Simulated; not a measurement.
# CuCrS2, LDA: a self-consistent calculation at fixed positions

Program: an electronic-structure code (development build), plane waves with its own PAW datasets. The cell is strained, with displaced atoms. It was generated, and needn't be a real material.

## Input

Lengths are in Å, energies in eV and positions fractional. Keys for the starting density, mixing and convergence are left out.

```yaml
crystal:
  lattice:
    - [1.754397, 3.032643, 0.001621]
    - [-1.743365, 3.026274, -0.00399]
    - [0.00635, -2.022083, 6.266883]
  atoms:
    - { symbol: Cu, position: [0.173443, 0.095586, 0.435095] }
    - { symbol: Cr, position: [0.962488, 0.015578, 0.00458] }
    - { symbol: S, position: [0.305137, 0.371383, 0.820715] }
    - { symbol: S, position: [0.737961, 0.788302, 0.176261] }
kpoints:
  mp_grid: { grid: [6, 6, 3], shift: [0.0, 0.0, 0.0] }
magnetization:
  spin_polarized: false
scf:
  occupations: { method: tetrahedron }
  lower_state_search: "off"
hamiltonian:
  pseudopotentials: { kind: paw }
  xc: lda
basis:
  ecutwfc: 420
```

## Result

- Free energy: -11617.8576 eV per cell, -2904.4644 eV per atom (its zero depends on the PAW datasets)
- Valence electrons: 45
- k-points at the start of the run: 56
- Spin: not polarised

Electrons near each atom are the smooth valence density's integral over a sphere (radii in Å: Cu 1.40, Cr 1.40, S 1.32). The spheres may overlap, only waves up to 11 Å⁻¹ are summed, and the values aren't ionic charges.

| Atom | Electrons |
|---|---|
| Cu 1 | 18.29 |
| Cr 2 | 14.26 |
| S 3 | 5.52 |
| S 4 | 5.66 |

Long-wave Fourier components of the smooth valence density, as the integral over the cell of the density times exp(-iG·r), in electrons:

| h k l | d, Å | Re | Im |
|---|---|---|---|
| 0 0 1 | 6.266 | 0.67 | -7.30 |
| 0 0 2 | 3.133 | 16.4 | 10.2 |
| 1 0 0 | 2.996 | 14.8 | -10.5 |
| 1 1 -1 | 2.991 | 16.7 | 14.1 |
| 0 1 0 | 2.985 | 20.1 | -8.44 |
| 1 0 -1 | 2.885 | 3.15 | 17.4 |
| 1 1 0 | 2.883 | 3.92 | -10.3 |
| 0 1 -1 | 2.882 | -2.59 | 13.8 |
| 1 0 1 | 2.552 | 0.59 | 9.80 |
| 1 1 -2 | 2.547 | 0.05 | -8.29 |
| 0 1 1 | 2.540 | -2.49 | 0.23 |
| 0 1 -2 | 2.360 | 8.16 | -12.0 |
| 1 0 -2 | 2.358 | 1.29 | -9.46 |
| 1 1 1 | 2.358 | 2.13 | 14.7 |

This state isn't known to be the ground state. Spin polarisation was switched off, and a magnetic state may lie much lower.
